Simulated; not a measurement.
# N2Na2I2, revPBE: a self-consistent calculation at fixed positions

Program: an electronic-structure code (development build), plane waves with its own PAW datasets. The cell is a known structure type with other elements put in, at an estimated volume. It was generated, and needn't be a real material.

## Input

Lengths are in Å, energies in eV and positions fractional. Keys for the starting density, mixing and convergence are left out.

```yaml
crystal:
  lattice:
    - [4.113325, 0.0, 0.0]
    - [0.0, 3.668698, 0.0]
    - [0.0, 0.0, 9.346569]
  atoms:
    - { symbol: "N", position: [0.0, 0.0, 0.97] }
    - { symbol: "N", position: [0.5, 0.5, 0.03] }
    - { symbol: Na, position: [0.0, 0.5, 0.08] }
    - { symbol: Na, position: [0.5, 0.0, 0.92] }
    - { symbol: I, position: [0.0, 0.0, 0.315] }
    - { symbol: I, position: [0.5, 0.5, 0.685] }
kpoints:
  mp_grid: { grid: [5, 5, 2], shift: [0.5, 0.0, 0.0] }
magnetization:
  spin_polarized: false
scf:
  occupations: { method: fermi_dirac }
  lower_state_search: "off"
hamiltonian:
  pseudopotentials: { kind: paw }
  xc: revpbe
basis:
  ecutwfc: 420
```

## Result

- Free energy: -18776.5318 eV per cell, -3129.4220 eV per atom (its zero depends on the PAW datasets)
- Energy extrapolated to zero smearing: -18776.3747 eV per cell
- Valence electrons: 62
- k-points at the start of the run: 18
- Spin: not polarised

Electrons near each atom are the smooth valence density's integral over a sphere (radii in Å: N 1.02, Na 1.40, I 1.40). The spheres may overlap, only waves up to 11 Å⁻¹ are summed, and the values aren't ionic charges.

| Atom | Electrons |
|---|---|
| N 1 | 4.37 |
| N 2 | 4.37 |
| Na 3 | 9.04 |
| Na 4 | 9.04 |
| I 5 | 14.97 |
| I 6 | 14.97 |

Long-wave Fourier components of the smooth valence density, as its integral over the cell times exp(-iG·r), in electrons:

| h k l | d, Å | Re | Im |
|---|---|---|---|
| 0 0 1 | 9.347 | 11.9 | 0.00 |
| 0 0 2 | 4.673 | -2.11 | 0.00 |
| 1 0 1 | 3.765 | 0.00 | -27.3 |
| 1 0 -1 | 3.765 | 0.00 | 27.3 |
| 0 1 1 | 3.415 | 0.00 | -12.5 |
| 0 1 -1 | 3.415 | 0.00 | 12.5 |
| 0 0 3 | 3.115 | 26.2 | 0.00 |
| 1 0 2 | 3.088 | 0.00 | 6.06 |
| 1 0 -2 | 3.088 | 0.00 | -6.06 |
| 0 1 2 | 2.886 | 0.00 | 27.6 |
| 0 1 -2 | 2.886 | 0.00 | -27.6 |
| 1 1 0 | 2.738 | 11.8 | 0.00 |
| 1 -1 0 | 2.738 | 11.8 | 0.00 |
| 1 1 1 | 2.627 | -12.4 | 0.00 |

This state isn't known to be the ground state.
